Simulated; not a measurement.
# F6SiK2, r2SCAN: a self-consistent calculation at fixed positions

Program: an electronic-structure code (development build), plane waves with its own PAW datasets. The cell is strained, with displaced atoms. It was generated, and needn't be a real material.

## Input

Lengths are in Å, energies in eV and positions fractional. Keys for the starting density, mixing and convergence are left out.

```yaml
crystal:
  lattice:
    - [0.07713, 3.982715, 3.968685]
    - [4.119853, -0.045957, 4.091772]
    - [4.14219, 4.128139, -0.068294]
  atoms:
    - { symbol: F, position: [0.736534, 0.245768, 0.193281] }
    - { symbol: F, position: [0.196875, 0.792369, 0.211577] }
    - { symbol: F, position: [0.264199, 0.776642, 0.806483] }
    - { symbol: F, position: [0.827675, 0.215677, 0.780799] }
    - { symbol: F, position: [0.249883, 0.17565, 0.789639] }
    - { symbol: F, position: [0.83387, 0.770768, 0.207893] }
    - { symbol: Si, position: [0.055794, 0.991223, 0.984411] }
    - { symbol: K, position: [0.239868, 0.242864, 0.259415] }
    - { symbol: K, position: [0.750336, 0.760399, 0.736228] }
kpoints:
  mp_grid: { grid: [4, 4, 4], shift: [0.0, 0.5, 0.0] }
magnetization:
  spin_polarized: false
scf:
  occupations: { method: fermi_dirac }
  lower_state_search: "off"
hamiltonian:
  pseudopotentials: { kind: paw }
  xc: r2scan
basis:
  ecutwfc: 500
```

## Result

- Free energy: -8594.0435 eV per cell, -954.8937 eV per atom (its zero depends on the PAW datasets)
- Energy extrapolated to zero smearing: -8594.0435 eV per cell
- Valence electrons: 64
- k-points at the start of the run: 32
- Spin: not polarised

Electrons near each atom are the smooth valence density's integral over a sphere (radii in Å: F 0.96, Si 1.40, K 1.40). The spheres may overlap, only waves up to 11 Å⁻¹ are summed, and the values aren't ionic charges.

| Atom | Electrons |
|---|---|
| F 1 | 6.74 |
| F 2 | 6.92 |
| F 3 | 6.89 |
| F 4 | 6.80 |
| F 5 | 6.91 |
| F 6 | 6.80 |
| Si 7 | 8.82 |
| K 8 | 7.82 |
| K 9 | 7.83 |

Long-wave Fourier components of the smooth valence density, as the integral over the cell of the density times exp(-iG·r), in electrons:

| h k l | d, Å | Re | Im |
|---|---|---|---|
| 0 0 1 | 4.799 | 11.6 | 0.18 |
| 0 1 0 | 4.765 | 10.8 | 0.55 |
| 1 1 1 | 4.693 | 17.0 | -1.51 |
| 1 0 0 | 4.576 | 9.40 | -1.70 |
| 0 1 1 | 4.091 | 2.52 | 3.18 |
| 1 0 1 | 4.074 | 2.31 | -3.57 |
| 1 1 0 | 4.061 | 3.00 | -1.88 |
| 0 1 -1 | 2.946 | 2.22 | -2.01 |
| 1 1 2 | 2.923 | 5.73 | 0.53 |
| 1 2 1 | 2.903 | 3.68 | -0.46 |
| 1 0 -1 | 2.862 | 1.35 | 1.26 |
| 1 -1 0 | 2.852 | 0.76 | -4.73 |
| 2 1 1 | 2.811 | 2.91 | 3.83 |
| 1 0 2 | 2.503 | 3.38 | -0.42 |

This state isn't known to be the ground state.
